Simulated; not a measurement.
# Cd6Mo2N8, a composed functional +U: a self-consistent calculation at fixed positions

Program: an electronic-structure code (development build), plane waves with its own PAW datasets. The cell is a known structure type with other elements put in, then strained and with its atoms displaced. It was generated, and needn't be a real material.

## Input

Lengths are in Å, energies in eV and positions fractional. Keys for the starting density, mixing and convergence are left out.

```yaml
crystal:
  lattice:
    - [7.145548, 0.001153, -0.003109]
    - [0.000999, 6.093957, -0.038048]
    - [-0.002521, -0.035623, 5.757195]
  atoms:
    - { symbol: Cd, position: [0.228914, 0.849741, 0.679815] }
    - { symbol: Cd, position: [0.25016, 0.163922, 0.190065] }
    - { symbol: Cd, position: [0.75477, 0.858405, 0.630145] }
    - { symbol: Cd, position: [0.76139, 0.153781, 0.159125] }
    - { symbol: Cd, position: [0.017085, 0.331669, 0.696838] }
    - { symbol: Cd, position: [0.49622, 0.681844, 0.163176] }
    - { symbol: Mo, position: [0.024315, 0.665983, 0.173867] }
    - { symbol: Mo, position: [0.48589, 0.322346, 0.653247] }
    - { symbol: "N", position: [0.744177, 0.83058, 0.048236] }
    - { symbol: "N", position: [0.761351, 0.143131, 0.531941] }
    - { symbol: "N", position: [0.248282, 0.837749, 0.035022] }
    - { symbol: "N", position: [0.266493, 0.153395, 0.51338] }
    - { symbol: "N", position: [0.00596, 0.287012, 0.122811] }
    - { symbol: "N", position: [0.509928, 0.690828, 0.581284] }
    - { symbol: "N", position: [0.00667, 0.676036, 0.586824] }
    - { symbol: "N", position: [0.482844, 0.301576, 0.098805] }
kpoints:
  mp_grid: { grid: [3, 3, 3], shift: [0.5, 0.0, 0.5] }
magnetization:
  spin_polarized: false
scf:
  occupations: { method: fermi_dirac }
  lower_state_search: "off"
hamiltonian:
  pseudopotentials: { kind: paw }
  xc: { exchange: r2scan, correlation: pbesol }
  hubbard:
    projectors: all-electron-ortho-atomic
    sites: [{ species: Mo, l: d, u_eff: 0.75 }]
basis:
  ecutwfc: 500
```

## Result

- Free energy: -62680.8478 eV per cell, -3917.5530 eV per atom (its zero depends on the PAW datasets)
- Energy extrapolated to zero smearing: -62680.8180 eV per cell
- Valence electrons: 188
- k-points at the start of the run: 14
- Spin: not polarised

Electrons near each atom are the smooth valence density's integral over a sphere (radii in Å: Cd 1.40, Mo 1.40, N 1.02). The spheres may overlap, only waves up to 11 Å⁻¹ are summed, and the values aren't ionic charges.

| Atom | Electrons |
|---|---|
| Cd 1 | 19.22 |
| Cd 2 | 19.75 |
| Cd 3 | 19.40 |
| Cd 4 | 19.26 |
| Cd 5 | 18.70 |
| Cd 6 | 18.86 |
| Mo 7 | 12.15 |
| Mo 8 | 12.15 |
| N 9 | 4.72 |
| N 10 | 4.89 |
| N 11 | 4.89 |
| N 12 | 5.00 |
| N 13 | 4.88 |
| N 14 | 4.70 |
| N 15 | 4.82 |
| N 16 | 4.74 |

Eigenvalues of the Hubbard occupation matrices (for one spin):

- Mo 7 4d: 0.40 0.43 0.45 0.47 0.49
- Mo 8 4d: 0.41 0.43 0.45 0.46 0.48

Long-wave Fourier components of the smooth valence density, as its integral over the cell times exp(-iG·r), in electrons:

| h k l | d, Å | Re | Im |
|---|---|---|---|
| 1 0 0 | 7.146 | 3.78 | -5.73 |
| 0 1 0 | 6.094 | 17.7 | -1.23 |
| 0 0 1 | 5.757 | -2.57 | -3.95 |
| 1 1 0 | 4.637 | -1.43 | -6.14 |
| 1 -1 0 | 4.636 | 2.06 | 14.4 |
| 1 0 -1 | 4.485 | -5.72 | -15.0 |
| 1 0 1 | 4.481 | -2.95 | 11.2 |
| 0 1 -1 | 4.211 | 7.14 | -3.31 |
| 0 1 1 | 4.159 | -13.7 | -5.25 |
| 1 1 -1 | 3.629 | 9.37 | -3.29 |
| 1 -1 1 | 3.627 | -1.63 | -2.57 |
| 1 -1 -1 | 3.595 | -7.16 | 10.1 |
| 1 1 1 | 3.594 | 6.18 | -9.17 |
| 2 0 0 | 3.573 | -12.4 | -3.65 |

This state isn't known to be the ground state.
